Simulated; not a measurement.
# YZnOs4B4, r2SCAN: a self-consistent calculation at fixed positions

Program: an electronic-structure code (development build), plane waves with its own PAW datasets. The cell is a crystal's, with a point defect. It was generated, and needn't be a real material.

## Input

Lengths are in Å, energies in eV and positions fractional. Keys for the starting density, mixing and convergence are left out.

```yaml
crystal:
  lattice:
    - [-1.949644, 1.793406, 4.313215]
    - [3.748974, -0.037064, -0.048327]
    - [1.875515, 5.570945, -4.426238]
  atoms:
    - { symbol: "Y", position: [0.980616, 0.970604, 0.006597] }
    - { symbol: Zn, position: [0.512536, 0.991915, 0.502935] }
    - { symbol: Os, position: [0.131228, 0.260035, 0.608489] }
    - { symbol: Os, position: [0.632499, 0.260839, 0.131506] }
    - { symbol: Os, position: [0.377272, 0.746112, 0.870346] }
    - { symbol: Os, position: [0.879317, 0.75068, 0.370679] }
    - { symbol: B, position: [0.069593, 0.39852, 0.314727] }
    - { symbol: B, position: [0.547682, 0.392715, 0.80409] }
    - { symbol: B, position: [0.430376, 0.606994, 0.194148] }
    - { symbol: B, position: [0.945006, 0.623054, 0.684235] }
kpoints:
  mp_grid: { grid: [4, 5, 3], shift: [0.0, 0.5, 0.5] }
magnetization:
  spin_polarized: false
scf:
  occupations: { method: fermi_dirac }
  lower_state_search: "off"
hamiltonian:
  pseudopotentials: { kind: paw }
  xc: r2scan
basis:
  ecutwfc: 500
```

## Result

- Free energy: -53401.4331 eV per cell, -5340.1433 eV per atom (its zero depends on the PAW datasets)
- Energy extrapolated to zero smearing: -53401.3487 eV per cell
- Valence electrons: 99
- k-points at the start of the run: 31
- Spin: not polarised

Electrons near each atom are the smooth valence density's integral over a sphere (radii in Å: Y 1.40, Zn 1.40, Os 1.40, B 1.15). The spheres may overlap, only waves up to 11 Å⁻¹ are summed, and the values aren't ionic charges.

| Atom | Electrons |
|---|---|
| Y 1 | 9.28 |
| Zn 2 | 11.26 |
| Os 3 | 15.61 |
| Os 4 | 15.60 |
| Os 5 | 15.58 |
| Os 6 | 15.63 |
| B 7 | 3.43 |
| B 8 | 3.28 |
| B 9 | 3.16 |
| B 10 | 3.17 |

Long-wave Fourier components of the smooth valence density, as its integral over the cell times exp(-iG·r), in electrons:

| h k l | d, Å | Re | Im |
|---|---|---|---|
| 0 0 1 | 6.848 | -3.45 | -1.67 |
| 1 0 0 | 4.466 | -2.29 | 1.21 |
| 1 0 -1 | 4.315 | -30.8 | 3.64 |
| 1 -1 -1 | 3.471 | 11.9 | -1.31 |
| 0 0 2 | 3.424 | 10.3 | -0.66 |
| 0 1 0 | 3.405 | 8.18 | 1.80 |
| 1 0 1 | 3.348 | 10.7 | -0.51 |
| 1 -1 0 | 3.311 | -2.62 | 1.02 |
| 0 1 1 | 3.231 | -4.17 | 1.51 |
| 1 0 -2 | 3.163 | -1.53 | -0.30 |
| 1 -1 -2 | 2.918 | -1.09 | 2.36 |
| 0 1 -1 | 2.894 | -2.43 | 1.36 |
| 1 -1 1 | 2.653 | -15.0 | -2.24 |
| 0 1 2 | 2.599 | -14.4 | -0.58 |

This state isn't known to be the ground state.
